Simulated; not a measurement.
# Dy2Mg5, r2SCAN: a self-consistent calculation at fixed positions

Program: an electronic-structure code (development build), plane waves with its own PAW datasets. The cell is a crystal's, with a point defect. It was generated, and needn't be a real material.

## Input

Lengths are in Å, energies in eV and positions fractional. Keys for the starting density, mixing and convergence are left out.

```yaml
crystal:
  lattice:
    - [-3.811092, 7.186369, 3.786247]
    - [3.732188, 0.002436, 3.70247]
    - [3.765963, 3.586289, -0.031339]
  atoms:
    - { symbol: Dy, position: [0.999778, 0.00312, 0.983537] }
    - { symbol: Dy, position: [0.491359, 0.492744, 0.971419] }
    - { symbol: Mg, position: [0.132648, 0.403104, 0.228642] }
    - { symbol: Mg, position: [0.386793, 0.11584, 0.752504] }
    - { symbol: Mg, position: [0.879912, 0.601538, 0.738387] }
    - { symbol: Mg, position: [0.23522, 0.741294, 0.483049] }
    - { symbol: Mg, position: [0.746899, 0.282886, 0.46681] }
kpoints:
  mp_grid: { grid: [2, 4, 4], shift: [0.5, 0.0, 0.0] }
magnetization:
  spin_polarized: false
scf:
  occupations: { method: gaussian, width: 0.2416 }
  lower_state_search: standard
hamiltonian:
  pseudopotentials: { kind: paw }
  xc: r2scan
basis:
  ecutwfc: 500
```

## Result

- Free energy: -30858.1249 eV per cell, -4408.3036 eV per atom (its zero depends on the PAW datasets)
- Energy extrapolated to zero smearing: -30857.7605 eV per cell
- Valence electrons: 90
- k-points at the start of the run: 16
- Spin: not polarised

Electrons near each atom are the smooth valence density's integral over a sphere (radii in Å: Dy 1.40, Mg 1.40). The spheres may overlap, only waves up to 11 Å⁻¹ are summed, and the values aren't ionic charges.

| Atom | Electrons |
|---|---|
| Dy 1 | 17.80 |
| Dy 2 | 17.77 |
| Mg 3 | 8.92 |
| Mg 4 | 8.92 |
| Mg 5 | 8.92 |
| Mg 6 | 8.85 |
| Mg 7 | 8.77 |

Long-wave Fourier components of the smooth valence density, as its integral over the cell times exp(-iG·r), in electrons:

| h k l | d, Å | Re | Im |
|---|---|---|---|
| 1 0 0 | 8.603 | 6.81 | -7.67 |
| 0 1 1 | 4.496 | -2.72 | 3.07 |
| 0 1 0 | 4.468 | -9.39 | -6.14 |
| 1 0 1 | 4.365 | -5.50 | -8.93 |
| 2 0 0 | 4.301 | 15.5 | 7.91 |
| 0 0 1 | 4.289 | 15.0 | 9.96 |
| 1 1 1 | 4.243 | 16.0 | -4.67 |
| 1 -1 0 | 4.239 | 11.0 | -9.65 |
| 1 -1 -1 | 3.768 | 21.1 | -1.14 |
| 1 1 0 | 3.739 | 20.9 | 1.85 |
| 2 0 1 | 3.589 | 19.3 | 10.4 |
| 1 0 -1 | 3.465 | 4.63 | 4.46 |
| 2 -1 0 | 3.367 | 5.62 | 5.18 |
| 2 1 1 | 3.359 | 5.74 | 2.16 |

This state isn't known to be the ground state.
